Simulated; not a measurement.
# O6Pb2Ti2, r2SCAN: a self-consistent calculation at fixed positions

Program: an electronic-structure code (development build), plane waves with its own PAW datasets. The cell matches entry 1521255 of the Crystallography Open Database, at 1.000 times its volume per atom.

## Input

Lengths are in Å, energies in eV and positions fractional. Keys for the starting density, mixing and convergence are left out.

```yaml
crystal:
  lattice:
    - [3.90381528, 0.0, 0.0]
    - [0.0, 7.80763057, 0.0]
    - [0.0, 0.0, 4.13471027]
  atoms:
    - { symbol: O, position: [0.5, 0.0, 0.613] }
    - { symbol: O, position: [0.5, 0.5, 0.613] }
    - { symbol: O, position: [0.0, 0.25, 0.613] }
    - { symbol: O, position: [0.0, 0.75, 0.613] }
    - { symbol: O, position: [0.5, 0.25, 0.1339] }
    - { symbol: O, position: [0.5, 0.75, 0.1339] }
    - { symbol: Pb, position: [0.0, 0.0, 0.0] }
    - { symbol: Pb, position: [0.0, 0.5, 0.0] }
    - { symbol: Ti, position: [0.5, 0.25, 0.5281] }
    - { symbol: Ti, position: [0.5, 0.75, 0.5281] }
kpoints:
  mp_grid: { grid: [5, 3, 4], shift: [0.0, 0.0, 0.0] }
magnetization:
  spin_polarized: true
scf:
  occupations: { method: fermi_dirac }
hamiltonian:
  pseudopotentials: { kind: paw }
  xc: r2scan
basis:
  ecutwfc: 500
```

## Result

- Free energy: -32271.2728 eV per cell, -3227.1273 eV per atom (its zero depends on the PAW datasets)
- Energy extrapolated to zero smearing: -32271.2728 eV per cell
- Valence electrons: 88
- k-points at the start of the run: 18
- Spin: collinear, with every site's spin moment under 0.01 μB

Electrons near each atom are the smooth valence density's integral over a sphere (radii in Å: O 0.95, Pb 1.40, Ti 1.40). The spheres may overlap, only waves up to 11 Å⁻¹ are summed, and the values aren't ionic charges.

| Atom | Electrons |
|---|---|
| O 1 | 5.75 |
| O 2 | 5.75 |
| O 3 | 5.75 |
| O 4 | 5.75 |
| O 5 | 5.84 |
| O 6 | 5.84 |
| Pb 7 | 11.82 |
| Pb 8 | 11.82 |
| Ti 9 | 12.49 |
| Ti 10 | 12.49 |

Long-wave Fourier components of the smooth valence density, as its integral over the cell times exp(-iG·r), in electrons:

| h k l | d, Å | Re | Im |
|---|---|---|---|
| 0 0 1 | 4.135 | -7.04 | 8.83 |
| 0 2 0 | 3.904 | -8.67 | 0.00 |
| 1 0 0 | 3.904 | -8.67 | 0.00 |
| 0 2 1 | 2.838 | 21.8 | 4.05 |
| 0 2 -1 | 2.838 | 21.8 | -4.05 |
| 1 0 1 | 2.838 | 21.8 | 4.05 |
| 1 0 -1 | 2.838 | 21.8 | -4.05 |
| 1 2 0 | 2.760 | 18.5 | 0.00 |
| 1 -2 0 | 2.760 | 18.5 | 0.00 |
| 1 2 1 | 2.296 | 15.5 | -13.0 |
| 1 2 -1 | 2.296 | 15.5 | 13.0 |
| 1 -2 1 | 2.296 | 15.5 | -13.0 |
| 1 -2 -1 | 2.296 | 15.5 | 13.0 |
| 0 0 2 | 2.067 | 19.5 | -22.5 |

This state isn't known to be the ground state.
